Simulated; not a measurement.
# Pb3O8V2, RPBE: a self-consistent calculation at fixed positions

Program: an electronic-structure code (development build), plane waves with its own PAW datasets. The cell is strained, with displaced atoms. It was generated, and needn't be a real material.

## Input

Lengths are in Å, energies in eV and positions fractional. Keys for the starting density, mixing and convergence are left out.

```yaml
crystal:
  lattice:
    - [7.3584047, -0.06563488, -0.04393072]
    - [5.06156328, 5.43684675, 0.02676239]
    - [5.06060334, 2.25324139, 4.73371528]
  atoms:
    - { symbol: Pb, position: [0.00034289, 0.99801514, 0.01104019] }
    - { symbol: O, position: [0.33431957, 0.36798243, 0.32267783] }
    - { symbol: O, position: [0.66088667, 0.66463348, 0.66890499] }
    - { symbol: O, position: [0.26831162, 0.28553683, 0.76865364] }
    - { symbol: O, position: [0.76919211, 0.26968436, 0.2536433] }
    - { symbol: O, position: [0.2789279, 0.74518321, 0.28747853] }
    - { symbol: O, position: [0.71373238, 0.72404215, 0.24470506] }
    - { symbol: O, position: [0.73924606, 0.22034581, 0.7342988] }
    - { symbol: O, position: [0.24256486, 0.74138401, 0.70287849] }
    - { symbol: Pb, position: [0.19817556, 0.19846584, 0.2159594] }
    - { symbol: Pb, position: [0.8019228, 0.77806367, 0.78772248] }
    - { symbol: V, position: [0.39311366, 0.42425293, 0.40718186] }
    - { symbol: V, position: [0.61168452, 0.58197511, 0.59237844] }
kpoints:
  mp_grid: { grid: [4, 4, 4], shift: [0.5, 0.5, 0.0] }
magnetization:
  spin_polarized: false
scf:
  occupations: { method: fermi_dirac, width: 0.0351 }
  lower_state_search: "off"
hamiltonian:
  pseudopotentials: { kind: paw }
  xc: rpbe
basis:
  ecutwfc: 420
```

## Result

- Free energy: -46148.1258 eV per cell, -3549.8558 eV per atom (its zero depends on the PAW datasets)
- Energy extrapolated to zero smearing: -46148.1258 eV per cell
- Valence electrons: 116
- k-points at the start of the run: 32
- Spin: not polarised

Electrons near each atom are the smooth valence density's integral over a sphere (radii in Å: Pb 1.40, O 0.95, V 1.40). The spheres may overlap, only waves up to 11 Å⁻¹ are summed, and the values aren't ionic charges.

| Atom | Electrons |
|---|---|
| Pb 1 | 11.76 |
| O 2 | 6.56 |
| O 3 | 6.34 |
| O 4 | 5.70 |
| O 5 | 5.63 |
| O 6 | 5.84 |
| O 7 | 5.73 |
| O 8 | 5.64 |
| O 9 | 5.61 |
| Pb 10 | 11.72 |
| Pb 11 | 11.73 |
| V 12 | 17.08 |
| V 13 | 16.18 |

Long-wave Fourier components of the smooth valence density, as its integral over the cell times exp(-iG·r), in electrons:

| h k l | d, Å | Re | Im |
|---|---|---|---|
| 1 1 1 | 6.547 | -2.37 | -2.63 |
| 1 0 0 | 4.960 | -6.89 | 0.06 |
| 0 1 0 | 4.913 | -11.4 | 1.70 |
| 0 0 1 | 4.740 | -10.1 | -1.02 |
| 0 1 1 | 4.572 | 7.72 | -2.90 |
| 1 0 1 | 4.450 | 4.28 | 1.64 |
| 1 1 0 | 4.402 | 8.16 | -1.50 |
| 1 2 1 | 3.557 | -9.10 | 3.44 |
| 2 1 1 | 3.532 | -11.6 | 1.47 |
| 1 1 2 | 3.449 | -9.05 | -1.57 |
| 2 2 2 | 3.273 | -19.2 | -1.48 |
| 1 2 2 | 3.136 | 29.1 | 1.77 |
| 2 2 1 | 3.081 | 33.6 | 0.83 |
| 2 1 2 | 3.068 | 29.9 | -2.59 |

This state isn't known to be the ground state.
